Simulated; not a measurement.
# Ba4Bi4Zn2, HSE06: a self-consistent calculation at fixed positions

Program: an electronic-structure code (development build), plane waves with its own PAW datasets. The cell is strained, with displaced atoms. It was generated, and needn't be a real material.

## Input

Lengths are in Å, energies in eV and positions fractional. Keys for the starting density, mixing and convergence are left out.

```yaml
crystal:
  lattice:
    - [-0.013912, 0.003002, 6.903329]
    - [6.980419, -3.543537, 3.436067]
    - [7.024435, 3.602773, -3.464179]
  atoms:
    - { symbol: Ba, position: [0.268995, 0.08338, 0.668228] }
    - { symbol: Ba, position: [0.70114, 0.94673, 0.348066] }
    - { symbol: Ba, position: [0.202711, 0.660055, 0.076095] }
    - { symbol: Ba, position: [0.798607, 0.335631, 0.933373] }
    - { symbol: Bi, position: [0.2974, 0.817711, 0.420219] }
    - { symbol: Bi, position: [0.70773, 0.158506, 0.603869] }
    - { symbol: Bi, position: [0.219581, 0.38006, 0.817638] }
    - { symbol: Bi, position: [0.761837, 0.597288, 0.15872] }
    - { symbol: Zn, position: [0.278761, 0.484303, 0.523864] }
    - { symbol: Zn, position: [0.748513, 0.512404, 0.485262] }
kpoints:
  mp_grid: { grid: [2, 2, 2], shift: [0, 0, 0] }
magnetization:
  spin_polarized: false
scf:
  occupations: { method: fermi_dirac }
hamiltonian:
  pseudopotentials: { kind: paw }
  xc: hse06
basis:
  ecutwfc: 420
```

## Result

The hybrid ran on the mesh above. Its free energy and density were then corrected to a 4×3×3 mesh, by adding the change that a PBE run showed between the two meshes.

- Free energy: -80064.5595 eV per cell, -8006.4560 eV per atom (its zero depends on the PAW datasets)
- Valence electrons: 124
- k-points at the start of the run: 8
- Spin: not polarised

Electrons near each atom are the smooth valence density's integral over a sphere (radii in Å: Ba 1.40, Bi 1.40, Zn 1.40). The spheres may overlap, only waves up to 11 Å⁻¹ are summed, and the values aren't ionic charges.

| Atom | Electrons |
|---|---|
| Ba 1 | 7.41 |
| Ba 2 | 7.37 |
| Ba 3 | 7.36 |
| Ba 4 | 7.37 |
| Bi 5 | 13.03 |
| Bi 6 | 13.06 |
| Bi 7 | 13.11 |
| Bi 8 | 13.03 |
| Zn 9 | 11.25 |
| Zn 10 | 11.23 |

Long-wave Fourier components of the smooth valence density, as its integral over the cell times exp(-iG·r), in electrons:

| h k l | d, Å | Re | Im |
|---|---|---|---|
| 0 1 1 | 7.002 | 25.3 | 0.73 |
| 0 0 1 | 6.389 | -25.4 | 3.21 |
| 0 1 0 | 6.346 | -23.6 | -2.11 |
| 1 0 -1 | 6.202 | -2.25 | 0.28 |
| 1 1 0 | 6.182 | 0.67 | -1.30 |
| 1 0 0 | 4.968 | -4.31 | 0.19 |
| 1 1 -1 | 4.964 | 2.28 | -0.52 |
| 1 0 -2 | 4.066 | -16.7 | 1.38 |
| 1 1 1 | 4.058 | -22.1 | -4.16 |
| 1 -1 -1 | 4.046 | 19.2 | -4.47 |
| 1 2 0 | 4.033 | 22.1 | 7.31 |
| 0 1 2 | 3.924 | -16.2 | 7.36 |
| 0 2 1 | 3.894 | -20.5 | -2.46 |
| 1 -1 -2 | 3.874 | -4.82 | -0.14 |

This state isn't known to be the ground state.
